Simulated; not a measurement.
# Lu2I2O2, LDA with spin-orbit coupling: a self-consistent calculation at fixed positions

Program: an electronic-structure code (development build), plane waves with its own PAW datasets. The cell is a known structure type with other elements put in, at an estimated volume, with no exact symmetry. It was generated, and needn't be a real material.

## Input

Lengths are in Å, energies in eV and positions fractional. Keys for the starting density, mixing and convergence are left out.

```yaml
crystal:
  lattice:
    - [3.69665934, -0.02993998, -0.10348635]
    - [-0.02993998, 3.77416664, 0.09794366]
    - [-0.24645346, 0.23325203, 9.10697267]
  atoms:
    - { symbol: Lu, position: [0.719252, 0.732359, 0.383451] }
    - { symbol: Lu, position: [0.255001, 0.254768, 0.60954] }
    - { symbol: I, position: [0.249106, 0.269031, 0.172748] }
    - { symbol: I, position: [0.759695, 0.680411, 0.818826] }
    - { symbol: O, position: [0.785126, 0.2373, 0.488224] }
    - { symbol: O, position: [0.222023, 0.743242, 0.481526] }
kpoints:
  mp_grid: { grid: [5, 5, 2], shift: [0.5, 0.0, 0.0] }
magnetization:
  noncollinear: true
  spin_orbit: true
scf:
  occupations: { method: gaussian, width: 0.0109 }
hamiltonian:
  pseudopotentials: { kind: paw_fr }
  xc: lda
basis:
  ecutwfc: 420
```

## Result

- Free energy: -44857.4825 eV per cell, -7476.2471 eV per atom (its zero depends on the PAW datasets)
- Energy extrapolated to zero smearing: -44857.4825 eV per cell
- Valence electrons: 96
- k-points at the start of the run: 26
- Spin: spinor wavefunctions, with every site's spin moment under 0.01 μB

Electrons near each atom are the smooth valence density's integral over a sphere (radii in Å: Lu 1.40, I 1.40, O 0.95). The spheres may overlap, only waves up to 11 Å⁻¹ are summed, and the values aren't ionic charges.

| Atom | Electrons |
|---|---|
| Lu 1 | 23.44 |
| Lu 2 | 23.23 |
| I 3 | 15.17 |
| I 4 | 15.15 |
| O 5 | 5.84 |
| O 6 | 5.84 |

Long-wave Fourier components of the smooth valence density, as its integral over the cell times exp(-iG·r), in electrons:

| h k l | d, Å | Re | Im |
|---|---|---|---|
| 0 0 1 | 9.088 | -33.4 | -1.58 |
| 0 0 2 | 4.544 | 0.64 | 1.44 |
| 0 1 0 | 3.770 | -9.07 | -1.15 |
| 1 0 0 | 3.692 | -1.54 | -0.41 |
| 0 1 1 | 3.547 | 4.00 | -2.59 |
| 1 0 -1 | 3.487 | -1.81 | -2.20 |
| 0 1 -1 | 3.421 | -5.80 | 1.79 |
| 1 0 1 | 3.358 | 4.89 | 2.60 |
| 0 0 3 | 3.029 | -10.3 | -2.98 |
| 0 1 2 | 2.977 | -46.0 | -5.45 |
| 1 0 -2 | 2.945 | 49.6 | -0.32 |
| 0 1 -2 | 2.832 | 50.8 | 1.70 |
| 1 0 2 | 2.792 | -46.0 | -4.16 |
| 1 -1 0 | 2.656 | 40.6 | -1.20 |

This state isn't known to be the ground state.
